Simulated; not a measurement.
# GeAg2S4Sr, PBE: a self-consistent calculation at fixed positions

Program: an electronic-structure code (development build), plane waves with its own PAW datasets. The cell is a known structure type with other elements put in, at an estimated volume. It was generated, and needn't be a real material.

## Input

Lengths are in Å, energies in eV and positions fractional. Keys for the starting density, mixing and convergence are left out.

```yaml
crystal:
  lattice:
    - [-3.421505, 3.421505, 4.017312]
    - [3.421505, -3.421505, 4.017312]
    - [3.421505, 3.421505, -4.017312]
  atoms:
    - { symbol: Ge, position: [0.5, 0.5, 0.0] }
    - { symbol: Ag, position: [0.75, 0.25, 0.5] }
    - { symbol: Ag, position: [0.25, 0.75, 0.5] }
    - { symbol: S, position: [0.5323, 0.5323, 0.3766] }
    - { symbol: S, position: [0.4677, 0.8443, 0.0] }
    - { symbol: S, position: [0.1557, 0.1557, 0.6234] }
    - { symbol: S, position: [0.8443, 0.4677, 0.0] }
    - { symbol: Sr, position: [0.0, 0.0, 0.0] }
kpoints:
  mp_grid: { grid: [4, 4, 4], shift: [0.5, 0.5, 0.5] }
magnetization:
  spin_polarized: false
scf:
  occupations: { method: fermi_dirac }
  lower_state_search: "off"
hamiltonian:
  pseudopotentials: { kind: paw }
  xc: pbe
basis:
  ecutwfc: 420
```

## Result

- Free energy: -26634.4115 eV per cell, -3329.3014 eV per atom (its zero depends on the PAW datasets)
- Energy extrapolated to zero smearing: -26634.4113 eV per cell
- Valence electrons: 86
- k-points at the start of the run: 11
- Spin: not polarised

Electrons near each atom are the smooth valence density's integral over a sphere (radii in Å: Ge 1.40, Ag 1.40, S 1.32, Sr 1.40). The spheres may overlap, only waves up to 11 Å⁻¹ are summed, and the values aren't ionic charges.

| Atom | Electrons |
|---|---|
| Ge 1 | 13.41 |
| Ag 2 | 17.97 |
| Ag 3 | 17.97 |
| S 4 | 5.39 |
| S 5 | 5.39 |
| S 6 | 5.39 |
| S 7 | 5.39 |
| Sr 8 | 7.92 |

Long-wave Fourier components of the smooth valence density, as its integral over the cell times exp(-iG·r), in electrons:

| h k l | d, Å | Re | Im |
|---|---|---|---|
| 0 1 0 | 5.210 | -8.66 | 0.00 |
| 0 1 -1 | 5.210 | -8.66 | 0.00 |
| 1 0 0 | 5.210 | -8.66 | 0.00 |
| 1 0 -1 | 5.210 | -8.66 | 0.00 |
| 0 0 1 | 4.839 | -10.9 | 0.00 |
| 1 -1 0 | 4.839 | -10.9 | 0.00 |
| 1 1 -1 | 4.017 | -18.6 | 0.00 |
| 1 -1 1 | 3.421 | 33.9 | 0.00 |
| 1 -1 -1 | 3.421 | 33.9 | 0.00 |
| 0 2 -1 | 3.091 | 39.7 | 8.81 |
| 1 1 0 | 3.091 | 39.7 | -8.81 |
| 1 1 -2 | 3.091 | 39.7 | -8.81 |
| 2 0 -1 | 3.091 | 39.7 | 8.81 |
| 0 1 1 | 2.860 | -3.50 | 5.32 |

This state isn't known to be the ground state.
